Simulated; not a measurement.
# Ir6Hf2In8, r2SCAN: a self-consistent calculation at fixed positions

Program: an electronic-structure code (development build), plane waves with its own PAW datasets. The cell is a known structure type with other elements put in, at an estimated volume. It was generated, and needn't be a real material.

## Input

Lengths are in Å, energies in eV and positions fractional. Keys for the starting density, mixing and convergence are left out.

```yaml
crystal:
  lattice:
    - [9.27870857, 0.0, 0.0]
    - [-4.63935478, 8.03559814, 0.0]
    - [0.0, 0.0, 4.28654751]
  atoms:
    - { symbol: Ir, position: [0.0734, 0.3285, 0.25] }
    - { symbol: Ir, position: [0.7449, 0.0734, 0.75] }
    - { symbol: Ir, position: [0.6715, 0.7449, 0.25] }
    - { symbol: Ir, position: [0.9266, 0.6715, 0.75] }
    - { symbol: Ir, position: [0.2551, 0.9266, 0.25] }
    - { symbol: Ir, position: [0.3285, 0.2551, 0.75] }
    - { symbol: Hf, position: [0.3333, 0.6667, 0.75] }
    - { symbol: Hf, position: [0.6666, 0.3333, 0.25] }
    - { symbol: In, position: [0.0, 0.0, 0.0] }
    - { symbol: In, position: [0.0, 0.0, 0.5] }
    - { symbol: In, position: [0.395, 0.439, 0.25] }
    - { symbol: In, position: [0.956, 0.395, 0.75] }
    - { symbol: In, position: [0.561, 0.956, 0.25] }
    - { symbol: In, position: [0.605, 0.561, 0.75] }
    - { symbol: In, position: [0.044, 0.605, 0.25] }
    - { symbol: In, position: [0.439, 0.044, 0.75] }
kpoints:
  mp_grid: { grid: [3, 3, 4], shift: [0.0, 0.0, 0.0] }
magnetization:
  spin_polarized: false
scf:
  occupations: { method: fermi_dirac }
  lower_state_search: "off"
hamiltonian:
  pseudopotentials: { kind: paw }
  xc: r2scan
basis:
  ecutwfc: 500
```

## Result

- Free energy: -148043.5579 eV per cell, -9252.7224 eV per atom (its zero depends on the PAW datasets)
- Energy extrapolated to zero smearing: -148043.4248 eV per cell
- Valence electrons: 258
- k-points at the start of the run: 15
- Spin: not polarised

Electrons near each atom are the smooth valence density's integral over a sphere (radii in Å: Ir 1.40, Hf 1.40, In 1.40). The spheres may overlap, only waves up to 11 Å⁻¹ are summed, and the values aren't ionic charges.

| Atom | Electrons |
|---|---|
| Ir 1 | 15.93 |
| Ir 2 | 15.93 |
| Ir 3 | 15.93 |
| Ir 4 | 15.93 |
| Ir 5 | 15.93 |
| Ir 6 | 15.93 |
| Hf 7 | 23.58 |
| Hf 8 | 23.58 |
| In 9 | 12.32 |
| In 10 | 12.32 |
| In 11 | 11.88 |
| In 12 | 11.87 |
| In 13 | 11.87 |
| In 14 | 11.88 |
| In 15 | 11.87 |
| In 16 | 11.87 |

Long-wave Fourier components of the smooth valence density, as its integral over the cell times exp(-iG·r), in electrons:

| h k l | d, Å | Re | Im |
|---|---|---|---|
| 0 1 0 | 8.036 | -6.15 | 0.00 |
| 1 -1 0 | 8.036 | -6.16 | -0.01 |
| 1 0 0 | 8.036 | -6.16 | -0.01 |
| 1 -2 0 | 4.639 | 6.72 | 0.01 |
| 1 1 0 | 4.639 | 6.72 | 0.01 |
| 2 -1 0 | 4.639 | 6.72 | 0.03 |
| 0 2 0 | 4.018 | 8.73 | 0.00 |
| 2 -2 0 | 4.018 | 8.75 | -0.01 |
| 2 0 0 | 4.018 | 8.75 | -0.01 |
| 0 1 1 | 3.782 | -11.1 | 0.00 |
| 0 1 -1 | 3.782 | 11.1 | 0.00 |
| 1 -1 1 | 3.782 | -11.1 | -0.01 |
| 1 -1 -1 | 3.782 | 11.1 | 0.01 |
| 1 0 1 | 3.782 | 11.1 | 0.01 |

This state isn't known to be the ground state.
